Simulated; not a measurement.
# C4O4, a composed functional: a self-consistent calculation at fixed positions

Program: an electronic-structure code (development build), plane waves with its own PAW datasets. The cell is strained, with displaced atoms. It was generated, and needn't be a real material.

## Input

Lengths are in Å, energies in eV and positions fractional. Keys for the starting density, mixing and convergence are left out.

```yaml
crystal:
  lattice:
    - [5.60517474, -0.04307832, 0.01974552]
    - [-0.04307832, 5.67356757, 0.10269307]
    - [0.01974552, 0.10269307, 5.89934588]
  atoms:
    - { symbol: C, position: [0.95892101, 0.95727892, 0.95725447] }
    - { symbol: C, position: [0.5422314, 0.04194418, 0.4589337] }
    - { symbol: C, position: [0.46059042, 0.54174016, 0.04155437] }
    - { symbol: C, position: [0.03973494, 0.45880544, 0.54326165] }
    - { symbol: O, position: [0.06994904, 0.06894998, 0.06824517] }
    - { symbol: O, position: [0.43039849, 0.9349346, 0.57111314] }
    - { symbol: O, position: [0.56638471, 0.43171778, 0.93510316] }
    - { symbol: O, position: [0.93367523, 0.5712862, 0.42925514] }
kpoints:
  mp_grid: { grid: [2, 2, 2], shift: [0, 0, 0] }
magnetization:
  spin_polarized: false
scf:
  occupations: { method: fermi_dirac }
hamiltonian:
  pseudopotentials: { kind: paw }
  xc:
    exchange: pbe
    correlation: pbe
    exx: { coeff: 0.473, omega: 0.334 }
basis:
  ecutwfc: 420
```

## Result

The hybrid ran on the mesh above. Its free energy and density were then corrected to a 3×3×3 mesh, by adding the change that a PBE run showed between the two meshes.

- Free energy: -3264.1002 eV per cell, -408.0125 eV per atom (its zero depends on the PAW datasets)
- Valence electrons: 40
- k-points at the start of the run: 8
- Spin: not polarised

Electrons near each atom are the smooth valence density's integral over a sphere (radii in Å: C 1.06, O 0.95). The spheres may overlap, only waves up to 11 Å⁻¹ are summed, and the values aren't ionic charges.

| Atom | Electrons |
|---|---|
| C 1 | 4.82 |
| C 2 | 5.06 |
| C 3 | 5.02 |
| C 4 | 4.93 |
| O 5 | 6.07 |
| O 6 | 6.15 |
| O 7 | 6.14 |
| O 8 | 6.11 |

Long-wave Fourier components of the smooth valence density, as its integral over the cell times exp(-iG·r), in electrons:

| h k l | d, Å | Re | Im |
|---|---|---|---|
| 0 0 1 | 5.896 | 0.13 | -0.04 |
| 0 1 0 | 5.670 | 0.07 | -0.01 |
| 1 0 0 | 5.605 | -0.01 | -0.13 |
| 0 1 1 | 4.162 | -0.13 | -4.47 |
| 1 0 1 | 4.077 | -0.03 | -4.72 |
| 1 0 -1 | 4.048 | -0.27 | 4.66 |
| 1 -1 0 | 4.017 | 0.06 | -4.91 |
| 0 1 -1 | 4.016 | -0.18 | -4.88 |
| 1 1 0 | 3.956 | -0.09 | -4.50 |
| 1 -1 -1 | 3.351 | 22.6 | 1.17 |
| 1 1 1 | 3.331 | 22.4 | 0.67 |
| 1 -1 1 | 3.289 | 22.2 | -1.01 |
| 1 1 -1 | 3.240 | 21.9 | -1.08 |
| 0 0 2 | 2.948 | 18.2 | -0.16 |

This state isn't known to be the ground state.
